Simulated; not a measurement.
# Cd4O6C2, a composed functional: a self-consistent calculation at fixed positions

Program: an electronic-structure code (development build), plane waves with its own PAW datasets. The cell is a known structure type with other elements put in, at an estimated volume. It was generated, and needn't be a real material.

## Input

Lengths are in Å, energies in eV and positions fractional. Keys for the starting density, mixing and convergence are left out.

```yaml
crystal:
  lattice:
    - [5.109292, 0.0, 0.0]
    - [0.0, 10.055051, 0.0]
    - [-0.117853, 0.0, 3.424067]
  atoms:
    - { symbol: Cd, position: [0.21142, 0.07801, 0.21877] }
    - { symbol: Cd, position: [0.78858, 0.57801, 0.78123] }
    - { symbol: Cd, position: [0.78858, 0.92199, 0.78123] }
    - { symbol: Cd, position: [0.21142, 0.42199, 0.21877] }
    - { symbol: O, position: [0.97811, 0.25, 0.89] }
    - { symbol: O, position: [0.02189, 0.75, 0.11] }
    - { symbol: O, position: [0.38895, 0.63624, 0.33011] }
    - { symbol: O, position: [0.61105, 0.13624, 0.66989] }
    - { symbol: O, position: [0.61105, 0.36376, 0.66989] }
    - { symbol: O, position: [0.38895, 0.86376, 0.33011] }
    - { symbol: C, position: [0.26655, 0.75, 0.26433] }
    - { symbol: C, position: [0.73345, 0.25, 0.73567] }
kpoints:
  mp_grid: { grid: [4, 2, 5], shift: [0.0, 0.0, 0.0] }
magnetization:
  spin_polarized: false
scf:
  occupations: { method: fermi_dirac }
  lower_state_search: "off"
hamiltonian:
  pseudopotentials: { kind: paw }
  xc: { exchange: b88, correlation: pbe }
basis:
  ecutwfc: 420
```

## Result

- Free energy: -37003.3491 eV per cell, -3083.6124 eV per atom (its zero depends on the PAW datasets)
- Energy extrapolated to zero smearing: -37003.3089 eV per cell
- Valence electrons: 124
- k-points at the start of the run: 22
- Spin: not polarised

Electrons near each atom are the smooth valence density's integral over a sphere (radii in Å: Cd 1.40, O 0.95, C 1.06). The spheres may overlap, only waves up to 11 Å⁻¹ are summed, and the values aren't ionic charges.

| Atom | Electrons |
|---|---|
| Cd 1 | 18.56 |
| Cd 2 | 18.56 |
| Cd 3 | 18.56 |
| Cd 4 | 18.56 |
| O 5 | 5.85 |
| O 6 | 5.85 |
| O 7 | 5.86 |
| O 8 | 5.86 |
| O 9 | 5.86 |
| O 10 | 5.86 |
| C 11 | 5.49 |
| C 12 | 5.49 |

Long-wave Fourier components of the smooth valence density, as its integral over the cell times exp(-iG·r), in electrons:

| h k l | d, Å | Re | Im |
|---|---|---|---|
| 1 0 0 | 5.106 | 10.1 | 0.00 |
| 0 2 0 | 5.027 | 18.0 | 0.00 |
| 1 1 0 | 4.553 | -12.6 | 0.00 |
| 1 -1 0 | 4.553 | 12.6 | 0.00 |
| 1 2 0 | 3.583 | 1.10 | 0.00 |
| 1 -2 0 | 3.583 | 1.10 | 0.00 |
| 0 0 1 | 3.424 | 9.04 | 0.00 |
| 0 1 1 | 3.241 | -3.32 | 0.00 |
| 0 1 -1 | 3.241 | 3.32 | 0.00 |
| 1 0 -1 | 2.890 | 79.8 | 0.00 |
| 0 2 1 | 2.830 | 0.56 | 0.00 |
| 0 2 -1 | 2.830 | 0.56 | 0.00 |
| 1 3 0 | 2.802 | -48.3 | 0.00 |
| 1 -3 0 | 2.802 | 48.3 | 0.00 |

This state isn't known to be the ground state.
